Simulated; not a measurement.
# Cu2Ir4S7Se, PBE +U: a self-consistent calculation at fixed positions

Program: an electronic-structure code (development build), plane waves with its own PAW datasets. The cell is a crystal's, with a point defect. It was generated, and needn't be a real material.

## Input

Lengths are in Å, energies in eV and positions fractional. Keys for the starting density, mixing and convergence are left out.

```yaml
crystal:
  lattice:
    - [0.094031, 4.774101, 4.776715]
    - [4.868171, -0.010931, 4.881677]
    - [4.819188, 4.83008, 0.038052]
  atoms:
    - { symbol: Cu, position: [0.002383, 0.0436, 0.962176], spin: 1.0 }
    - { symbol: Cu, position: [0.216502, 0.275354, 0.221864], spin: 1.0 }
    - { symbol: Ir, position: [0.6026, 0.614293, 0.658806], spin: 1.0 }
    - { symbol: Ir, position: [0.046865, 0.62549, 0.715345], spin: 1.0 }
    - { symbol: Ir, position: [0.629525, 0.574091, 0.14301], spin: 1.0 }
    - { symbol: Ir, position: [0.631757, 0.113246, 0.642521], spin: 1.0 }
    - { symbol: S, position: [0.384776, 0.351043, 0.409289] }
    - { symbol: S, position: [0.406075, 0.864999, 0.892694] }
    - { symbol: S, position: [0.357025, 0.430599, 0.864056] }
    - { symbol: S, position: [0.82988, 0.439942, 0.875106] }
    - { symbol: S, position: [0.856034, 0.425906, 0.337572] }
    - { symbol: S, position: [0.888398, 0.870185, 0.860786] }
    - { symbol: S, position: [0.325433, 0.865486, 0.414517] }
    - { symbol: Se, position: [0.877002, 0.840039, 0.414537] }
kpoints:
  mp_grid: { grid: [4, 3, 3], shift: [0.0, 0.5, 0.5] }
magnetization:
  spin_polarized: true
scf:
  occupations: { method: fermi_dirac, width: 0.0498 }
  lower_state_search: "off"
hamiltonian:
  pseudopotentials: { kind: paw }
  xc: pbe
  hubbard:
    projectors: all-electron-ortho-atomic
    sites:
      - { species: Cu, l: d, u_eff: 1.85 }
      - { species: Ir, l: d, u_eff: 0.75 }
total_charge: -2
basis:
  ecutwfc: 420
```

## Result

- Free energy: -72739.3633 eV per cell, -5195.6688 eV per atom (its zero depends on the PAW datasets)
- Energy extrapolated to zero smearing: -72739.3578 eV per cell
- Valence electrons: 166
- k-points at the start of the run: 19
- Spin: collinear, with every site's spin moment under 0.01 μB

Electrons near each atom are the smooth valence density's integral over a sphere (radii in Å: Cu 1.40, Ir 1.40, S 1.32, Se 1.40). The spheres may overlap, only waves up to 11 Å⁻¹ are summed, and the values aren't ionic charges.

| Atom | Electrons |
|---|---|
| Cu 1 | 19.00 |
| Cu 2 | 19.52 |
| Ir 3 | 16.84 |
| Ir 4 | 17.42 |
| Ir 5 | 17.09 |
| Ir 6 | 16.45 |
| S 7 | 5.69 |
| S 8 | 5.86 |
| S 9 | 6.27 |
| S 10 | 7.18 |
| S 11 | 6.20 |
| S 12 | 6.47 |
| S 13 | 5.52 |
| Se 14 | 15.65 |

Long-wave Fourier components of the smooth valence density, as its integral over the cell times exp(-iG·r), in electrons:

| h k l | d, Å | Re | Im |
|---|---|---|---|
| 0 1 0 | 5.611 | -7.46 | 7.55 |
| 1 1 1 | 5.594 | -2.07 | -12.9 |
| 0 0 1 | 5.535 | -0.45 | 10.2 |
| 1 0 0 | 5.450 | 10.0 | 15.1 |
| 1 1 0 | 4.808 | -3.08 | 2.82 |
| 1 0 1 | 4.807 | -2.09 | -11.1 |
| 0 1 1 | 4.795 | -15.4 | -7.54 |
| 1 2 1 | 3.447 | 36.9 | -0.21 |
| 0 1 -1 | 3.424 | 19.5 | -14.2 |
| 1 1 2 | 3.411 | 18.8 | 5.06 |
| 1 -1 0 | 3.378 | 38.7 | -3.08 |
| 2 1 1 | 3.376 | 38.5 | 2.47 |
| 1 0 -1 | 3.346 | 26.1 | -9.02 |
| 1 2 0 | 2.932 | 17.0 | 26.9 |

This state isn't known to be the ground state.
